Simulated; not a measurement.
# Yb4In2Ge4, PBE +U: a self-consistent calculation at fixed positions

Program: an electronic-structure code (development build), plane waves with its own PAW datasets. The cell is a known structure type with other elements put in, at an estimated volume. It was generated, and needn't be a real material.

## Input

Lengths are in Å, energies in eV and positions fractional. Keys for the starting density, mixing and convergence are left out.

```yaml
crystal:
  lattice:
    - [7.05425945, 0.0, 0.0]
    - [0.0, 7.05425945, 0.0]
    - [0.0, 0.0, 4.04434307]
  atoms:
    - { symbol: Yb, position: [0.17773, 0.67773, 0.5] }
    - { symbol: Yb, position: [0.32227, 0.17773, 0.5] }
    - { symbol: Yb, position: [0.82227, 0.32227, 0.5] }
    - { symbol: Yb, position: [0.67773, 0.82227, 0.5] }
    - { symbol: In, position: [0.0, 0.0, 0.0] }
    - { symbol: In, position: [0.5, 0.5, 0.0] }
    - { symbol: Ge, position: [0.37749, 0.87749, 0.0] }
    - { symbol: Ge, position: [0.12251, 0.37749, 0.0] }
    - { symbol: Ge, position: [0.62251, 0.12251, 0.0] }
    - { symbol: Ge, position: [0.87749, 0.62251, 0.0] }
kpoints:
  mp_grid: { grid: [3, 3, 5], shift: [0.5, 0.5, 0.5] }
magnetization:
  spin_polarized: true
scf:
  occupations: { method: fermi_dirac, width: 0.1046 }
hamiltonian:
  pseudopotentials: { kind: paw }
  xc: pbe
  hubbard:
    projectors: all-electron-ortho-atomic
    sites: [{ species: Yb, l: f, u_eff: 7.16 }]
basis:
  ecutwfc: 420
```

## Result

- Free energy: -83557.6775 eV per cell, -8355.7677 eV per atom (its zero depends on the PAW datasets)
- Energy extrapolated to zero smearing: -83557.5955 eV per cell
- Valence electrons: 178
- k-points at the start of the run: 9
- Spin: collinear, with every site's spin moment under 0.01 μB

Electrons near each atom are the smooth valence density's integral over a sphere (radii in Å: Yb 1.40, In 1.40, Ge 1.40). The spheres may overlap, only waves up to 11 Å⁻¹ are summed, and the values aren't ionic charges.

| Atom | Electrons |
|---|---|
| Yb 1 | 22.30 |
| Yb 2 | 22.30 |
| Yb 3 | 22.30 |
| Yb 4 | 22.30 |
| In 5 | 11.58 |
| In 6 | 11.58 |
| Ge 7 | 13.19 |
| Ge 8 | 13.19 |
| Ge 9 | 13.19 |
| Ge 10 | 13.19 |

Long-wave Fourier components of the smooth valence density, as its integral over the cell times exp(-iG·r), in electrons:

| h k l | d, Å | Re | Im |
|---|---|---|---|
| 1 1 0 | 4.988 | -19.8 | 0.00 |
| 1 -1 0 | 4.988 | -19.8 | 0.00 |
| 0 0 1 | 4.044 | -13.2 | 0.00 |
| 0 2 0 | 3.527 | -25.8 | 0.00 |
| 2 0 0 | 3.527 | -25.8 | 0.00 |
| 1 2 0 | 3.155 | -20.3 | 0.00 |
| 1 -2 0 | 3.155 | 20.3 | 0.00 |
| 2 1 0 | 3.155 | 20.3 | 0.00 |
| 2 -1 0 | 3.155 | -20.3 | 0.00 |
| 1 1 1 | 3.142 | 8.29 | 0.00 |
| 1 1 -1 | 3.142 | 8.29 | 0.00 |
| 1 -1 1 | 3.142 | 8.29 | 0.00 |
| 1 -1 -1 | 3.142 | 8.29 | 0.00 |
| 0 2 1 | 2.658 | 52.2 | 0.00 |

This state isn't known to be the ground state.
